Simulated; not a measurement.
# Tb2N2Te2, PBE +U: a self-consistent calculation at fixed positions

Program: an electronic-structure code (development build), plane waves with its own PAW datasets. The cell is a known structure type with other elements put in, at an estimated volume. It was generated, and needn't be a real material.

## Input

Lengths are in Å, energies in eV and positions fractional. Keys for the starting density, mixing and convergence are left out.

```yaml
crystal:
  lattice:
    - [3.9732858, 0.0, 0.0]
    - [0.0, 3.9732858, 0.0]
    - [0.0, 0.0, 7.60308751]
  atoms:
    - { symbol: Tb, position: [0.5, 0.0, 0.155], spin: 6.0 }
    - { symbol: Tb, position: [0.0, 0.5, 0.845], spin: 6.0 }
    - { symbol: "N", position: [0.0, 0.0, 0.0] }
    - { symbol: "N", position: [0.5, 0.5, 0.0] }
    - { symbol: Te, position: [0.5, 0.0, 0.631] }
    - { symbol: Te, position: [0.0, 0.5, 0.369] }
kpoints:
  mp_grid: { grid: [5, 5, 3], shift: [0.5, 0.5, 0.5] }
magnetization:
  spin_polarized: true
scf:
  occupations: { method: fermi_dirac }
hamiltonian:
  pseudopotentials: { kind: paw }
  xc: pbe
  hubbard:
    projectors: all-electron-ortho-atomic
    sites: [{ species: Tb, l: f, u_eff: 6.38 }]
total_charge: -1
basis:
  ecutwfc: 420
```

## Result

- Free energy: -34606.0122 eV per cell, -5767.6687 eV per atom (its zero depends on the PAW datasets)
- Energy extrapolated to zero smearing: -34605.9252 eV per cell
- Valence electrons: 81
- k-points at the start of the run: 38 (the crystal's symmetry wasn't imposed)
- Spin: collinear
- Total spin moment of the cell: about 11.3 μB

Electrons near each atom are the smooth valence density's integral over a sphere (radii in Å: Tb 1.40, N 1.02, Te 1.40). The spheres may overlap, only waves up to 11 Å⁻¹ are summed, and the values aren't ionic charges. The spin moments are the program's own, from other spheres that don't overlap.

| Atom | Electrons | Spin moment, μB |
|---|---|---|
| Tb 1 | 17.01 | 5.89 |
| Tb 2 | 17.01 | 5.89 |
| N 3 | 4.82 | -0.24 |
| N 4 | 4.82 | -0.24 |
| Te 5 | 14.19 | -0.10 |
| Te 6 | 14.19 | -0.10 |

Long-wave Fourier components of the smooth valence density, as its integral over the cell times exp(-iG·r), in electrons:

| h k l | d, Å | Re | Im |
|---|---|---|---|
| 0 0 1 | 7.603 | 9.22 | 0.00 |
| 0 0 2 | 3.801 | -3.50 | 0.00 |
| 0 1 1 | 3.521 | 0.00 | -5.68 |
| 0 1 -1 | 3.521 | 0.00 | 5.68 |
| 1 0 1 | 3.521 | 0.00 | 5.67 |
| 1 0 -1 | 3.521 | 0.00 | -5.67 |
| 1 1 0 | 2.809 | -32.8 | 0.00 |
| 1 -1 0 | 2.809 | -32.8 | 0.00 |
| 0 1 2 | 2.747 | 0.00 | -37.2 |
| 0 1 -2 | 2.747 | 0.00 | 37.2 |
| 1 0 2 | 2.747 | 0.00 | 37.2 |
| 1 0 -2 | 2.747 | 0.00 | -37.2 |
| 1 1 1 | 2.635 | 5.85 | 0.00 |
| 1 1 -1 | 2.635 | 5.85 | 0.00 |

This state isn't known to be the ground state. An open f shell has many self-consistent states, and a run often ends in a higher one.
